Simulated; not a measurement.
# Ag2Te2N2H6, a composed functional: a self-consistent calculation at fixed positions

Program: an electronic-structure code (development build), plane waves with its own PAW datasets. The cell is a known structure type with other elements put in, at an estimated volume. It was generated, and needn't be a real material.

## Input

Lengths are in Å, energies in eV and positions fractional. Keys for the starting density, mixing and convergence are left out.

```yaml
crystal:
  lattice:
    - [4.24538, 0.0, 0.0]
    - [0.0, 5.946226, 0.0]
    - [-0.899234, 0.0, 6.781887]
  atoms:
    - { symbol: Ag, position: [0.66743, 0.25, 0.03322] }
    - { symbol: Ag, position: [0.33257, 0.75, 0.96678] }
    - { symbol: Te, position: [0.0431, 0.25, 0.76817] }
    - { symbol: Te, position: [0.9569, 0.75, 0.23183] }
    - { symbol: "N", position: [0.4612, 0.25, 0.315] }
    - { symbol: "N", position: [0.5388, 0.75, 0.685] }
    - { symbol: H, position: [0.633923, 0.25, 0.436314] }
    - { symbol: H, position: [0.366077, 0.75, 0.563686] }
    - { symbol: H, position: [0.335108, 0.398626, 0.313801] }
    - { symbol: H, position: [0.664892, 0.898626, 0.686199] }
    - { symbol: H, position: [0.664892, 0.601374, 0.686199] }
    - { symbol: H, position: [0.335108, 0.101374, 0.313801] }
kpoints:
  mp_grid: { grid: [4, 3, 3], shift: [0.0, 0.0, 0.0] }
magnetization:
  spin_polarized: false
scf:
  occupations: { method: fermi_dirac, width: 0.0459 }
  lower_state_search: "off"
hamiltonian:
  pseudopotentials: { kind: paw }
  xc: { exchange: { rpbe: 0.16, rpw86: 0.84 }, correlation: lda }
basis:
  ecutwfc: 420
```

## Result

- Free energy: -30426.5458 eV per cell, -2535.5455 eV per atom (its zero depends on the PAW datasets)
- Energy extrapolated to zero smearing: -30426.5251 eV per cell
- Valence electrons: 86
- k-points at the start of the run: 14
- Spin: not polarised

Electrons near each atom are the smooth valence density's integral over a sphere (radii in Å: Ag 1.40, Te 1.40, N 1.02, H 0.66). The spheres may overlap, only waves up to 11 Å⁻¹ are summed, and the values aren't ionic charges.

| Atom | Electrons |
|---|---|
| Ag 1 | 18.08 |
| Ag 2 | 18.08 |
| Te 3 | 14.13 |
| Te 4 | 14.13 |
| N 5 | 5.46 |
| N 6 | 5.46 |
| H 7 | 0.95 |
| H 8 | 0.95 |
| H 9 | 0.94 |
| H 10 | 0.94 |
| H 11 | 0.94 |
| H 12 | 0.94 |

Long-wave Fourier components of the smooth valence density, as its integral over the cell times exp(-iG·r), in electrons:

| h k l | d, Å | Re | Im |
|---|---|---|---|
| 0 0 1 | 6.782 | 30.5 | 0.00 |
| 0 1 1 | 4.471 | 7.93 | 0.00 |
| 0 1 -1 | 4.471 | -7.93 | 0.00 |
| 1 0 0 | 4.208 | -2.49 | 0.00 |
| 1 0 -1 | 3.807 | -15.0 | 0.00 |
| 1 1 0 | 3.435 | 16.2 | 0.00 |
| 1 -1 0 | 3.435 | -16.2 | 0.00 |
| 0 0 2 | 3.391 | -1.12 | 0.00 |
| 1 0 1 | 3.382 | 0.32 | 0.00 |
| 1 1 -1 | 3.206 | -6.98 | 0.00 |
| 1 -1 -1 | 3.206 | 6.98 | 0.00 |
| 0 2 0 | 2.973 | -51.2 | 0.00 |
| 0 1 2 | 2.946 | 0.95 | 0.00 |
| 0 1 -2 | 2.946 | -0.95 | 0.00 |

This state isn't known to be the ground state.
